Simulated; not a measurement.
# O6Ga4, PBE: a self-consistent calculation at fixed positions

Program: an electronic-structure code (development build), plane waves with its own PAW datasets. The cell is a known structure type with other elements put in, at an estimated volume. It was generated, and needn't be a real material.

## Input

Lengths are in Å, energies in eV and positions fractional. Keys for the starting density, mixing and convergence are left out.

```yaml
crystal:
  lattice:
    - [2.768304, 4.682653, 0.0]
    - [2.768304, -4.682653, 0.0]
    - [0.0, 0.0, -4.955702]
  atoms:
    - { symbol: O, position: [0.2475, 0.2475, 0.5] }
    - { symbol: O, position: [0.7525, 0.7525, 0.0] }
    - { symbol: O, position: [0.6609, 0.0787, 0.4198] }
    - { symbol: O, position: [0.3391, 0.9213, 0.9198] }
    - { symbol: O, position: [0.9213, 0.3391, 0.9198] }
    - { symbol: O, position: [0.0787, 0.6609, 0.4198] }
    - { symbol: Ga, position: [0.3252, 0.996, 0.5665] }
    - { symbol: Ga, position: [0.6748, 0.004, 0.0665] }
    - { symbol: Ga, position: [0.004, 0.6748, 0.0665] }
    - { symbol: Ga, position: [0.996, 0.3252, 0.5665] }
kpoints:
  mp_grid: { grid: [4, 4, 4], shift: [0.5, 0.5, 0.5] }
magnetization:
  spin_polarized: false
scf:
  occupations: { method: fermi_dirac }
  lower_state_search: "off"
hamiltonian:
  pseudopotentials: { kind: paw }
  xc: pbe
basis:
  ecutwfc: 420
```

## Result

- Free energy: -18537.5427 eV per cell, -1853.7543 eV per atom (its zero depends on the PAW datasets)
- Energy extrapolated to zero smearing: -18537.5427 eV per cell
- Valence electrons: 88
- k-points at the start of the run: 12
- Spin: not polarised

Electrons near each atom are the smooth valence density's integral over a sphere (radii in Å: O 0.95, Ga 1.40). The spheres may overlap, only waves up to 11 Å⁻¹ are summed, and the values aren't ionic charges.

| Atom | Electrons |
|---|---|
| O 1 | 5.97 |
| O 2 | 5.97 |
| O 3 | 5.89 |
| O 4 | 5.89 |
| O 5 | 5.89 |
| O 6 | 5.89 |
| Ga 7 | 14.25 |
| Ga 8 | 14.25 |
| Ga 9 | 14.25 |
| Ga 10 | 14.25 |

Long-wave Fourier components of the smooth valence density, as its integral over the cell times exp(-iG·r), in electrons:

| h k l | d, Å | Re | Im |
|---|---|---|---|
| 0 1 0 | 4.766 | 15.6 | 0.00 |
| 1 0 0 | 4.766 | 15.6 | 0.00 |
| 1 -1 0 | 4.683 | -28.2 | 0.00 |
| 0 1 1 | 3.435 | 8.47 | 21.7 |
| 0 1 -1 | 3.435 | -8.47 | 21.7 |
| 1 0 1 | 3.435 | 8.47 | 21.7 |
| 1 0 -1 | 3.435 | -8.47 | 21.7 |
| 1 1 0 | 2.768 | -24.7 | 0.00 |
| 1 -2 0 | 2.719 | -26.2 | 0.00 |
| 2 -1 0 | 2.719 | -26.2 | 0.00 |
| 0 0 2 | 2.478 | 38.1 | -10.6 |
| 1 1 1 | 2.417 | 19.2 | 13.2 |
| 1 1 -1 | 2.417 | -19.2 | 13.2 |
| 1 -2 1 | 2.384 | 14.6 | 10.0 |

This state isn't known to be the ground state.
